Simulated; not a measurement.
# GaNa3F6, PBE: a self-consistent calculation at fixed positions

Program: an electronic-structure code (development build), plane waves with its own PAW datasets. The cell is a known structure type with other elements put in, at an estimated volume. It was generated, and needn't be a real material.

## Input

Lengths are in Å, energies in eV and positions fractional. Keys for the starting density, mixing and convergence are left out.

```yaml
crystal:
  lattice:
    - [0.0, 5.639636, 0.0]
    - [2.822825, -2.819818, 3.989677]
    - [2.822825, 2.819818, -3.989677]
  atoms:
    - { symbol: Ga, position: [0.0, 0.0, 0.0] }
    - { symbol: Na, position: [0.5, 0.5, 0.5] }
    - { symbol: Na, position: [0.7501, 0.2501, 0.7499] }
    - { symbol: Na, position: [0.2499, 0.7499, 0.2501] }
    - { symbol: F, position: [0.2186, 0.2186, 0.7814] }
    - { symbol: F, position: [0.7814, 0.7814, 0.2186] }
    - { symbol: F, position: [0.216, 0.2335, 0.2335] }
    - { symbol: F, position: [0.784, 0.7665, 0.7665] }
    - { symbol: F, position: [0.784, 0.2335, 0.2335] }
    - { symbol: F, position: [0.216, 0.7665, 0.7665] }
kpoints:
  mp_grid: { grid: [4, 4, 4], shift: [0.0, 0.0, 0.0] }
magnetization:
  spin_polarized: false
scf:
  occupations: { method: fermi_dirac, width: 0.0292 }
  lower_state_search: "off"
hamiltonian:
  pseudopotentials: { kind: paw }
  xc: pbe
basis:
  ecutwfc: 420
```

## Result

- Free energy: -13101.4291 eV per cell, -1310.1429 eV per atom (its zero depends on the PAW datasets)
- Energy extrapolated to zero smearing: -13101.4291 eV per cell
- Valence electrons: 82
- k-points at the start of the run: 18
- Spin: not polarised

Electrons near each atom are the smooth valence density's integral over a sphere (radii in Å: Ga 1.40, Na 1.40, F 0.96). The spheres may overlap, only waves up to 11 Å⁻¹ are summed, and the values aren't ionic charges.

| Atom | Electrons |
|---|---|
| Ga 1 | 15.10 |
| Na 2 | 8.54 |
| Na 3 | 8.10 |
| Na 4 | 8.10 |
| F 5 | 6.80 |
| F 6 | 6.80 |
| F 7 | 6.78 |
| F 8 | 6.78 |
| F 9 | 6.78 |
| F 10 | 6.78 |

Long-wave Fourier components of the smooth valence density, as the integral over the cell of the density times exp(-iG·r), in electrons:

| h k l | d, Å | Re | Im |
|---|---|---|---|
| 0 0 1 | 4.609 | 8.11 | 0.00 |
| 0 1 0 | 4.609 | 8.11 | 0.00 |
| 1 0 0 | 4.606 | 10.9 | 0.00 |
| 1 -1 1 | 4.606 | 10.9 | 0.00 |
| 1 0 1 | 3.990 | 15.9 | 0.00 |
| 1 -1 0 | 3.990 | 15.9 | 0.00 |
| 0 1 -1 | 3.990 | 16.3 | 0.00 |
| 0 1 1 | 2.823 | 17.9 | 0.00 |
| 1 0 -1 | 2.821 | 18.7 | 0.00 |
| 1 1 0 | 2.821 | 18.7 | 0.00 |
| 1 -2 1 | 2.821 | 18.7 | 0.00 |
| 1 -1 2 | 2.821 | 18.7 | 0.00 |
| 2 -1 1 | 2.820 | 19.3 | 0.00 |
| 1 0 2 | 2.407 | -0.13 | 0.00 |

This state isn't known to be the ground state.
